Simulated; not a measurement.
# Se2ErRb, PBE: a self-consistent calculation at fixed positions

Program: an electronic-structure code (development build), plane waves with its own PAW datasets. The cell is strained, with displaced atoms. It was generated, and needn't be a real material.

## Input

Lengths are in Å, energies in eV and positions fractional. Keys for the starting density, mixing and convergence are left out.

```yaml
crystal:
  lattice:
    - [3.970463, -0.009421, 0.117525]
    - [-1.993391, 3.601576, -0.068298]
    - [0.227772, -2.418737, 8.064876]
  atoms:
    - { symbol: Se, position: [0.167711, 0.443328, 0.737213] }
    - { symbol: Se, position: [0.703771, 0.466612, 0.272603] }
    - { symbol: Er, position: [0.46419, 0.989485, 0.506646] }
    - { symbol: Rb, position: [0.003566, 0.003805, 0.982541] }
kpoints:
  mp_grid: { grid: [5, 5, 3], shift: [0.5, 0.5, 0.0] }
magnetization:
  spin_polarized: false
scf:
  occupations: { method: cold, width: 0.1358 }
  lower_state_search: "off"
hamiltonian:
  pseudopotentials: { kind: paw }
  xc: pbe
basis:
  ecutwfc: 420
```

## Result

- Free energy: -26296.5095 eV per cell, -6574.1274 eV per atom (its zero depends on the PAW datasets)
- Energy extrapolated to zero smearing: -26296.5133 eV per cell
- Valence electrons: 63
- k-points at the start of the run: 38
- Spin: not polarised

Electrons near each atom are the smooth valence density's integral over a sphere (radii in Å: Se 1.40, Er 1.40, Rb 1.40). The spheres may overlap, only waves up to 11 Å⁻¹ are summed, and the values aren't ionic charges.

| Atom | Electrons |
|---|---|
| Se 1 | 15.09 |
| Se 2 | 14.99 |
| Er 3 | 19.85 |
| Rb 4 | 7.55 |

Long-wave Fourier components of the smooth valence density, as its integral over the cell times exp(-iG·r), in electrons:

| h k l | d, Å | Re | Im |
|---|---|---|---|
| 0 0 1 | 8.048 | -15.9 | 1.81 |
| 0 0 2 | 4.024 | -2.70 | 1.35 |
| 0 1 -1 | 3.560 | -9.99 | -2.08 |
| 1 0 0 | 3.454 | -7.92 | -2.58 |
| 0 1 0 | 3.442 | -2.17 | -5.71 |
| 1 -1 0 | 3.419 | -11.5 | -2.56 |
| 1 -1 1 | 3.391 | -2.93 | 0.27 |
| 1 0 -1 | 3.291 | -1.56 | -6.33 |
| 0 1 -2 | 3.097 | 39.6 | 8.64 |
| 1 0 1 | 3.070 | 39.0 | 10.9 |
| 1 -1 -1 | 2.948 | 39.4 | 5.69 |
| 1 -1 2 | 2.896 | -4.72 | 0.10 |
| 0 1 1 | 2.878 | -6.38 | 0.96 |
| 1 0 -2 | 2.755 | -7.45 | -4.00 |

This state isn't known to be the ground state.
